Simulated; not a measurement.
# Ba6Pb2O2, PBE0: a self-consistent calculation at fixed positions

Program: an electronic-structure code (development build), plane waves with its own PAW datasets. The cell is strained, with displaced atoms. It was generated, and needn't be a real material.

## Input

Lengths are in Å, energies in eV and positions fractional. Keys for the starting density, mixing and convergence are left out.

```yaml
crystal:
  lattice:
    - [-0.034973, 7.461923, -0.024817]
    - [7.932689, -0.034973, 0.070877]
    - [3.898738, 3.731024, -5.282409]
  atoms:
    - { symbol: Ba, position: [0.264741, 0.249288, 0.472904] }
    - { symbol: Ba, position: [0.766386, 0.75613, 0.488242] }
    - { symbol: Ba, position: [0.258413, 0.267415, 0.987477] }
    - { symbol: Ba, position: [0.238106, 0.727293, 0.008624] }
    - { symbol: Ba, position: [0.741541, 0.730432, 0.015507] }
    - { symbol: Ba, position: [0.77391, 0.242201, 0.9965] }
    - { symbol: Pb, position: [0.230606, 0.73673, 0.503882] }
    - { symbol: Pb, position: [0.728634, 0.225853, 0.529358] }
    - { symbol: O, position: [0.009211, 0.010527, 0.986706] }
    - { symbol: O, position: [0.517238, 0.517276, 0.971677] }
kpoints:
  mp_grid: { grid: [2, 2, 2], shift: [0, 0, 0] }
magnetization:
  spin_polarized: false
scf:
  occupations: { method: fermi_dirac }
hamiltonian:
  pseudopotentials: { kind: paw }
  xc: pbe0
basis:
  ecutwfc: 420
```

## Result

The hybrid ran on the mesh above. Its free energy and density were then corrected to a 3×3×4 mesh, by adding the change that a PBE run showed between the two meshes.

- Free energy: -60677.2888 eV per cell, -6067.7289 eV per atom (its zero depends on the PAW datasets)
- Valence electrons: 100
- k-points at the start of the run: 8
- Spin: not polarised

Electrons near each atom are the smooth valence density's integral over a sphere (radii in Å: Ba 1.40, Pb 1.40, O 0.95). The spheres may overlap, only waves up to 11 Å⁻¹ are summed, and the values aren't ionic charges.

| Atom | Electrons |
|---|---|
| Ba 1 | 7.39 |
| Ba 2 | 7.41 |
| Ba 3 | 7.39 |
| Ba 4 | 7.38 |
| Ba 5 | 7.39 |
| Ba 6 | 7.40 |
| Pb 7 | 12.12 |
| Pb 8 | 12.11 |
| O 9 | 5.65 |
| O 10 | 5.67 |

Long-wave Fourier components of the smooth valence density, as its integral over the cell times exp(-iG·r), in electrons:

| h k l | d, Å | Re | Im |
|---|---|---|---|
| 0 1 0 | 6.409 | -1.27 | 0.26 |
| 0 1 1 | 6.297 | -0.44 | -0.43 |
| 1 0 1 | 6.122 | -0.92 | -0.39 |
| 1 0 0 | 6.085 | 0.84 | 0.23 |
| 1 -1 0 | 5.459 | 1.90 | 0.45 |
| 1 1 1 | 5.410 | 1.92 | -3.03 |
| 0 0 1 | 5.305 | 1.90 | 1.90 |
| 0 2 1 | 3.966 | 19.8 | 1.11 |
| 1 -1 1 | 3.838 | 19.2 | 0.56 |
| 1 1 0 | 3.803 | 18.7 | 4.38 |
| 1 1 2 | 3.773 | 19.2 | 0.75 |
| 1 -1 -1 | 3.772 | 19.4 | 3.92 |
| 2 0 1 | 3.731 | 19.0 | 2.69 |
| 1 -2 0 | 3.356 | -2.31 | -0.04 |

This state isn't known to be the ground state.
